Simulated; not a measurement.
# Hf2Br8, PBE: a self-consistent calculation at fixed positions

Program: an electronic-structure code (development build), plane waves with its own PAW datasets. The cell is a known structure type with other elements put in, at an estimated volume. It was generated, and needn't be a real material.

## Input

Lengths are in Å, energies in eV and positions fractional. Keys for the starting density, mixing and convergence are left out.

```yaml
crystal:
  lattice:
    - [6.642285, 0.0, 0.0]
    - [0.0, 7.744608, 0.0]
    - [-2.124481, 0.0, 6.152486]
  atoms:
    - { symbol: Hf, position: [0.5, 0.33737, 0.25] }
    - { symbol: Hf, position: [0.5, 0.66263, 0.75] }
    - { symbol: Br, position: [0.2742, 0.6063, 0.0029] }
    - { symbol: Br, position: [0.7258, 0.6063, 0.4971] }
    - { symbol: Br, position: [0.7258, 0.3937, 0.9971] }
    - { symbol: Br, position: [0.2742, 0.3937, 0.5029] }
    - { symbol: Br, position: [0.2443, 0.1375, 0.0233] }
    - { symbol: Br, position: [0.7557, 0.1375, 0.4767] }
    - { symbol: Br, position: [0.7557, 0.8625, 0.9767] }
    - { symbol: Br, position: [0.2443, 0.8625, 0.5233] }
kpoints:
  mp_grid: { grid: [3, 3, 3], shift: [0.5, 0.0, 0.5] }
magnetization:
  spin_polarized: false
scf:
  occupations: { method: fermi_dirac, width: 0.0469 }
  lower_state_search: "off"
hamiltonian:
  pseudopotentials: { kind: paw }
  xc: pbe
basis:
  ecutwfc: 420
```

## Result

- Free energy: -53721.8642 eV per cell, -5372.1864 eV per atom (its zero depends on the PAW datasets)
- Energy extrapolated to zero smearing: -53721.8642 eV per cell
- Valence electrons: 108
- k-points at the start of the run: 10
- Spin: not polarised

Electrons near each atom are the smooth valence density's integral over a sphere (radii in Å: Hf 1.40, Br 1.40). The spheres may overlap, only waves up to 11 Å⁻¹ are summed, and the values aren't ionic charges.

| Atom | Electrons |
|---|---|
| Hf 1 | 24.04 |
| Hf 2 | 24.04 |
| Br 3 | 6.16 |
| Br 4 | 6.16 |
| Br 5 | 6.16 |
| Br 6 | 6.16 |
| Br 7 | 6.16 |
| Br 8 | 6.16 |
| Br 9 | 6.16 |
| Br 10 | 6.16 |

Long-wave Fourier components of the smooth valence density, as the integral over the cell of the density times exp(-iG·r), in electrons:

| h k l | d, Å | Re | Im |
|---|---|---|---|
| 0 1 0 | 7.745 | -28.3 | 0.00 |
| 1 0 0 | 6.279 | -48.9 | 0.00 |
| 1 1 0 | 4.877 | 25.3 | 0.00 |
| 1 -1 0 | 4.877 | 25.3 | 0.00 |
| 0 1 1 | 4.817 | -38.7 | 0.00 |
| 0 1 -1 | 4.817 | 38.7 | 0.00 |
| 1 1 -1 | 4.404 | -38.3 | 0.00 |
| 1 -1 -1 | 4.404 | 38.3 | 0.00 |
| 0 2 0 | 3.872 | -17.0 | 0.00 |
| 1 1 1 | 3.423 | 29.6 | 0.00 |
| 1 -1 1 | 3.423 | -29.6 | 0.00 |
| 1 2 0 | 3.296 | 16.1 | 0.00 |
| 1 -2 0 | 3.296 | 16.1 | 0.00 |
| 0 2 1 | 3.277 | 30.3 | 0.00 |

This state isn't known to be the ground state.
